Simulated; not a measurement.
# Eu3NIn, PBE +U with spin-orbit coupling: a self-consistent calculation at fixed positions

Program: an electronic-structure code (development build), plane waves with its own PAW datasets. The cell is a known structure type with other elements put in, at an estimated volume. It was generated, and needn't be a real material.

## Input

Lengths are in Å, energies in eV and positions fractional. Keys for the starting density, mixing and convergence are left out.

```yaml
crystal:
  lattice:
    - [4.997693, 0.0, 0.0]
    - [0.0, 4.997693, 0.0]
    - [0.0, 0.0, 4.997693]
  atoms:
    - { symbol: Eu, position: [0.5, 0.5, 0.0], spin: 7, spin_axis: [1.0, 0.0, 0.0] }
    - { symbol: Eu, position: [0.0, 0.5, 0.5], spin: 7, spin_axis: [1.0, 0.0, 0.0] }
    - { symbol: Eu, position: [0.5, 0.0, 0.5], spin: 7, spin_axis: [1.0, 0.0, 0.0] }
    - { symbol: "N", position: [0.5, 0.5, 0.5] }
    - { symbol: In, position: [0.0, 0.0, 0.0] }
kpoints:
  mp_grid: { grid: [4, 4, 4], shift: [0.0, 0.0, 0.0] }
magnetization:
  noncollinear: true
  spin_orbit: true
scf:
  occupations: { method: fermi_dirac }
hamiltonian:
  pseudopotentials: { kind: paw_fr }
  xc: pbe
  hubbard:
    projectors: all-electron-ortho-atomic
    sites: [{ species: Eu, l: f, u_eff: 4.86 }]
basis:
  ecutwfc: 420
```

## Result

- Free energy: -32312.7920 eV per cell, -6462.5584 eV per atom (its zero depends on the PAW datasets)
- Energy extrapolated to zero smearing: -32312.7059 eV per cell
- Valence electrons: 69
- k-points at the start of the run: 18
- Spin: spinor wavefunctions
- Total spin moment of the cell: about (21.3, 0.0, 0.0) μB

Electrons near each atom are the smooth valence density's integral over a sphere (radii in Å: Eu 1.40, N 1.02, In 1.40). The spheres may overlap, only waves up to 11 Å⁻¹ are summed, and the values aren't ionic charges. The spin moments are the program's own, under a smooth weight round each atom that overlaps its neighbours', so an atom can show some of a neighbour's spin and they needn't add up to the total.

| Atom | Electrons | Spin moment (x, y, z), μB |
|---|---|---|
| Eu 1 | 14.93 | 6.45, 0.00, 0.00 |
| Eu 2 | 14.94 | 6.46, 0.00, 0.00 |
| Eu 3 | 14.93 | 6.45, 0.00, 0.00 |
| N 4 | 4.79 | -0.14, 0.00, 0.00 |
| In 5 | 11.49 | 0.07, 0.00, 0.00 |

Eigenvalues of the Hubbard occupation matrices (spin and orbital together):

- Eu 1 4f: 0.00 0.00 0.00 0.00 0.00 0.00 0.01 0.92 0.98 0.98 0.99 0.99 0.99 0.99
- Eu 2 4f: 0.00 0.00 0.00 0.00 0.00 0.00 0.01 0.95 0.98 0.98 0.98 0.98 0.99 0.99
- Eu 3 4f: 0.00 0.00 0.00 0.00 0.00 0.00 0.01 0.92 0.98 0.98 0.99 0.99 0.99 0.99

Long-wave Fourier components of the smooth valence density, as the integral over the cell of the density times exp(-iG·r), in electrons:

| h k l | d, Å | Re | Im |
|---|---|---|---|
| 0 0 1 | 4.998 | -7.51 | 0.00 |
| 0 1 0 | 4.998 | -7.51 | 0.00 |
| 1 0 0 | 4.998 | -7.50 | 0.00 |
| 0 1 1 | 3.534 | 1.54 | 0.00 |
| 0 1 -1 | 3.534 | 1.54 | 0.00 |
| 1 0 1 | 3.534 | 1.53 | 0.00 |
| 1 0 -1 | 3.534 | 1.53 | 0.00 |
| 1 1 0 | 3.534 | 1.53 | 0.00 |
| 1 -1 0 | 3.534 | 1.53 | 0.00 |
| 1 1 1 | 2.885 | 32.2 | 0.00 |
| 1 1 -1 | 2.885 | 32.2 | 0.00 |
| 1 -1 1 | 2.885 | 32.2 | 0.00 |
| 1 -1 -1 | 2.885 | 32.2 | 0.00 |
| 0 0 2 | 2.499 | 33.7 | 0.00 |

This state isn't known to be the ground state.
